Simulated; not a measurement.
# C2Te2Se, PBE: a self-consistent calculation at fixed positions

Program: an electronic-structure code (development build), plane waves with its own PAW datasets. The cell is a known structure type with other elements put in, at an estimated volume. It was generated, and needn't be a real material.

## Input

Lengths are in Å, energies in eV and positions fractional. Keys for the starting density, mixing and convergence are left out.

```yaml
crystal:
  lattice:
    - [1.841869, 3.190207, 0.0]
    - [-1.841869, 3.190207, 0.0]
    - [0.0, -2.126805, 8.777465]
  atoms:
    - { symbol: C, position: [0.3942, 0.3942, 0.1826] }
    - { symbol: C, position: [0.6058, 0.6058, 0.8174] }
    - { symbol: Te, position: [0.7854, 0.7854, 0.3562] }
    - { symbol: Te, position: [0.2146, 0.2146, 0.6438] }
    - { symbol: Se, position: [0.0, 0.0, 0.0] }
kpoints:
  mp_grid: { grid: [6, 6, 2], shift: [0.0, 0.0, 0.0] }
magnetization:
  spin_polarized: false
scf:
  occupations: { method: fermi_dirac }
  lower_state_search: "off"
hamiltonian:
  pseudopotentials: { kind: paw }
  xc: pbe
basis:
  ecutwfc: 420
```

## Result

- Free energy: -19921.8455 eV per cell, -3984.3691 eV per atom (its zero depends on the PAW datasets)
- Energy extrapolated to zero smearing: -19921.8017 eV per cell
- Valence electrons: 56
- k-points at the start of the run: 26
- Spin: not polarised

Electrons near each atom are the smooth valence density's integral over a sphere (radii in Å: C 1.06, Te 1.40, Se 1.40). The spheres may overlap, only waves up to 11 Å⁻¹ are summed, and the values aren't ionic charges.

| Atom | Electrons |
|---|---|
| C 1 | 3.14 |
| C 2 | 3.14 |
| Te 3 | 13.89 |
| Te 4 | 13.89 |
| Se 5 | 14.57 |

Long-wave Fourier components of the smooth valence density, as its integral over the cell times exp(-iG·r), in electrons:

| h k l | d, Å | Re | Im |
|---|---|---|---|
| 0 0 1 | 8.777 | -0.09 | 0.00 |
| 0 0 2 | 4.389 | 3.42 | 0.00 |
| 0 1 0 | 3.167 | 11.7 | 0.00 |
| 1 0 0 | 3.167 | 11.7 | 0.00 |
| 1 1 -1 | 3.167 | 11.7 | 0.00 |
| 0 1 -1 | 3.100 | -5.17 | 0.00 |
| 1 0 -1 | 3.100 | -5.17 | 0.00 |
| 1 1 0 | 3.100 | -5.17 | 0.00 |
| 0 0 3 | 2.926 | 23.0 | 0.00 |
| 0 1 1 | 2.871 | 18.0 | 0.00 |
| 1 0 1 | 2.871 | 18.0 | 0.00 |
| 1 1 -2 | 2.871 | 18.0 | 0.00 |
| 0 1 -2 | 2.729 | 29.3 | 0.00 |
| 1 0 -2 | 2.729 | 29.3 | 0.00 |

This state isn't known to be the ground state.
